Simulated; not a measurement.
# Yb3SnO, PBE with spin-orbit coupling: a self-consistent calculation at fixed positions

Program: an electronic-structure code (development build), plane waves with its own PAW datasets. The cell is a known structure type with other elements put in, then strained and with its atoms displaced. It was generated, and needn't be a real material.

## Input

Lengths are in Å, energies in eV and positions fractional. Keys for the starting density, mixing and convergence are left out.

```yaml
crystal:
  lattice:
    - [4.807024, 0.001225, 0.005123]
    - [0.001225, 4.83359, -0.024482]
    - [0.005123, -0.024482, 4.795609]
  atoms:
    - { symbol: Yb, position: [0.50877, 0.995837, 0.998683], spin: 1, spin_axis: [0.00107, -0.00511, 0.99999] }
    - { symbol: Yb, position: [0.991871, 0.496092, 0.988481], spin: 1, spin_axis: [0.00107, -0.00511, 0.99999] }
    - { symbol: Yb, position: [0.020437, 0.015796, 0.501589], spin: 1, spin_axis: [0.00107, -0.00511, 0.99999] }
    - { symbol: Sn, position: [0.488843, 0.494389, 0.497826] }
    - { symbol: O, position: [0.973386, 0.980036, 0.990655] }
kpoints:
  mp_grid: { grid: [4, 4, 4], shift: [0.0, 0.5, 0.5] }
magnetization:
  noncollinear: true
  spin_orbit: true
scf:
  occupations: { method: gaussian, width: 0.1666 }
hamiltonian:
  pseudopotentials: { kind: paw_fr }
  xc: pbe
basis:
  ecutwfc: 420
```

## Result

- Free energy: -48031.7909 eV per cell, -9606.3582 eV per atom (its zero depends on the PAW datasets)
- Energy extrapolated to zero smearing: -48031.7570 eV per cell
- Valence electrons: 92
- k-points at the start of the run: 64
- Spin: spinor wavefunctions, with every site's spin moment under 0.01 μB

Electrons near each atom are the smooth valence density's integral over a sphere (radii in Å: Yb 1.40, Sn 1.40, O 0.95). The spheres may overlap, only waves up to 11 Å⁻¹ are summed, and the values aren't ionic charges.

| Atom | Electrons |
|---|---|
| Yb 1 | 22.14 |
| Yb 2 | 22.11 |
| Yb 3 | 22.11 |
| Sn 4 | 12.31 |
| O 5 | 5.68 |

Long-wave Fourier components of the smooth valence density, as its integral over the cell times exp(-iG·r), in electrons:

| h k l | d, Å | Re | Im |
|---|---|---|---|
| 0 1 0 | 4.833 | 14.3 | -1.71 |
| 1 0 0 | 4.807 | 14.2 | -0.33 |
| 0 0 1 | 4.795 | 14.3 | 2.00 |
| 0 1 -1 | 3.422 | -3.66 | 3.26 |
| 1 1 0 | 3.409 | -4.41 | -2.44 |
| 1 -1 0 | 3.408 | -3.70 | 0.97 |
| 1 0 1 | 3.399 | -3.85 | 7.27 |
| 1 0 -1 | 3.391 | -3.64 | 3.85 |
| 0 1 1 | 3.387 | -3.66 | 2.15 |
| 1 -1 1 | 2.789 | -50.3 | 0.28 |
| 1 1 -1 | 2.786 | -50.1 | 4.24 |
| 1 1 1 | 2.771 | -49.8 | 2.29 |
| 1 -1 -1 | 2.766 | -50.1 | 2.18 |
| 0 2 0 | 2.417 | 52.5 | 0.06 |

This state isn't known to be the ground state.
